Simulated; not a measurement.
# Bi2Na6, LDA: a self-consistent calculation at fixed positions

Program: an electronic-structure code (development build), plane waves with its own PAW datasets. The cell is strained, with displaced atoms. It was generated, and needn't be a real material.

## Input

Lengths are in Å, energies in eV and positions fractional. Keys for the starting density, mixing and convergence are left out.

```yaml
crystal:
  lattice:
    - [5.541783, -0.003667, -0.005709]
    - [-2.774067, 4.843349, -0.029207]
    - [-0.010118, -0.06561, 9.853012]
  atoms:
    - { symbol: Bi, position: [0.302417, 0.651223, 0.253333] }
    - { symbol: Bi, position: [0.629465, 0.3459, 0.734912] }
    - { symbol: Na, position: [0.013322, 0.006278, 0.272863] }
    - { symbol: Na, position: [0.028797, 0.030818, 0.707571] }
    - { symbol: Na, position: [0.338433, 0.672475, 0.592862] }
    - { symbol: Na, position: [0.620587, 0.274093, 0.104945] }
    - { symbol: Na, position: [0.312387, 0.615133, 0.925539] }
    - { symbol: Na, position: [0.712708, 0.347991, 0.407354] }
kpoints:
  mp_grid: { grid: [4, 4, 2], shift: [0.0, 0.5, 0.5] }
magnetization:
  spin_polarized: false
scf:
  occupations: { method: fermi_dirac }
  lower_state_search: "off"
hamiltonian:
  pseudopotentials: { kind: paw }
  xc: lda
basis:
  ecutwfc: 420
```

## Result

- Free energy: -32974.1706 eV per cell, -4121.7713 eV per atom (its zero depends on the PAW datasets)
- Energy extrapolated to zero smearing: -32974.1688 eV per cell
- Valence electrons: 84
- k-points at the start of the run: 16
- Spin: not polarised

Electrons near each atom are the smooth valence density's integral over a sphere (radii in Å: Bi 1.40, Na 1.40). The spheres may overlap, only waves up to 11 Å⁻¹ are summed, and the values aren't ionic charges.

| Atom | Electrons |
|---|---|
| Bi 1 | 12.93 |
| Bi 2 | 12.92 |
| Na 3 | 8.27 |
| Na 4 | 8.29 |
| Na 5 | 8.25 |
| Na 6 | 8.21 |
| Na 7 | 8.21 |
| Na 8 | 8.26 |

Long-wave Fourier components of the smooth valence density, as its integral over the cell times exp(-iG·r), in electrons:

| h k l | d, Å | Re | Im |
|---|---|---|---|
| 0 0 1 | 9.852 | -5.03 | -1.63 |
| 0 0 2 | 4.926 | -24.8 | -4.76 |
| 0 1 0 | 4.841 | -13.1 | -3.88 |
| 1 -1 0 | 4.812 | -9.67 | -0.36 |
| 1 0 0 | 4.807 | -10.9 | -5.47 |
| 0 1 -1 | 4.368 | -6.80 | 0.77 |
| 1 0 -1 | 4.335 | -0.58 | 0.44 |
| 1 -1 1 | 4.332 | 4.47 | 7.67 |
| 0 1 1 | 4.322 | 3.44 | -2.25 |
| 1 -1 -1 | 4.316 | -6.31 | -4.45 |
| 1 0 1 | 4.306 | -7.94 | -6.34 |
| 0 1 -2 | 3.476 | -6.74 | 7.27 |
| 1 0 -2 | 3.455 | -7.79 | -2.74 |
| 1 -1 2 | 3.451 | -13.5 | 3.91 |

This state isn't known to be the ground state.
